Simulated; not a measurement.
# Ca4Cd2As4, PBE: a self-consistent calculation at fixed positions

Program: an electronic-structure code (development build), plane waves with its own PAW datasets. The cell is a slab in vacuum. It was generated, and needn't be a real material.

## Input

Lengths are in Å, energies in eV and positions fractional. Keys for the starting density, mixing and convergence are left out.

```yaml
crystal:
  lattice:
    - [7.030334, 0.0, 0.0]
    - [-0.054292, -8.483697, 0.0]
    - [0.0, 0.0, 22.20206366]
  atoms:
    - { symbol: Ca, position: [0.416879, 0.449504, 0.42620111] }
    - { symbol: Ca, position: [0.943239, 0.671925, 0.5055126] }
    - { symbol: Ca, position: [0.718321, 0.145946, 0.45580957] }
    - { symbol: Ca, position: [0.234546, 0.97256, 0.48409664] }
    - { symbol: Cd, position: [0.613482, 0.909441, 0.57379889] }
    - { symbol: Cd, position: [0.058657, 0.316197, 0.54296654] }
    - { symbol: As, position: [0.948049, 0.986864, 0.5694857] }
    - { symbol: As, position: [0.446738, 0.218826, 0.54968005] }
    - { symbol: As, position: [0.01025, 0.400854, 0.44595069] }
    - { symbol: As, position: [0.470884, 0.685748, 0.50364164] }
kpoints:
  mp_grid: { grid: [3, 2, 1], shift: [0.0, 0.0, 0.0] }
magnetization:
  spin_polarized: false
scf:
  occupations: { method: fermi_dirac }
hamiltonian:
  pseudopotentials: { kind: paw }
  xc: pbe
basis:
  ecutwfc: 420
efield:
  axis: 3
  dipole_correction: true
  amplitude: -0.082
```

## Result

- Free energy: -43201.9643 eV per cell, -4320.1964 eV per atom (its zero depends on the PAW datasets)
- Energy extrapolated to zero smearing: -43201.9141 eV per cell
- Valence electrons: 140
- k-points at the start of the run: 4
- Spin: not polarised

Electrons near each atom are the smooth valence density's integral over a sphere (radii in Å: Ca 1.40, Cd 1.40, As 1.40). The spheres may overlap, only waves up to 11 Å⁻¹ are summed, and the values aren't ionic charges.

| Atom | Electrons |
|---|---|
| Ca 1 | 8.45 |
| Ca 2 | 8.42 |
| Ca 3 | 8.42 |
| Ca 4 | 8.49 |
| Cd 5 | 18.79 |
| Cd 6 | 18.83 |
| As 7 | 14.05 |
| As 8 | 13.88 |
| As 9 | 14.24 |
| As 10 | 13.99 |

Long-wave Fourier components of the smooth valence density, as the integral over the cell of the density times exp(-iG·r), in electrons:

| h k l | d, Å | Re | Im |
|---|---|---|---|
| 0 0 1 | 22.202 | -131 | 12.8 |
| 0 0 2 | 11.101 | 107 | -23.1 |
| 0 1 0 | 8.484 | 9.58 | -15.6 |
| 0 1 1 | 7.925 | -10.4 | 31.2 |
| 0 1 -1 | 7.925 | -5.50 | -2.59 |
| 0 0 3 | 7.401 | -74.2 | 28.7 |
| 1 0 0 | 7.030 | 3.22 | 0.39 |
| 0 1 2 | 6.741 | 7.22 | -40.1 |
| 0 1 -2 | 6.741 | -0.23 | 18.7 |
| 1 0 1 | 6.702 | -8.19 | -0.61 |
| 1 0 -1 | 6.702 | 1.38 | 1.82 |
| 1 0 2 | 5.939 | 11.8 | -1.01 |
| 1 0 -2 | 5.939 | -4.12 | -5.52 |
| 0 1 3 | 5.577 | -0.73 | 39.6 |

This state isn't known to be the ground state.
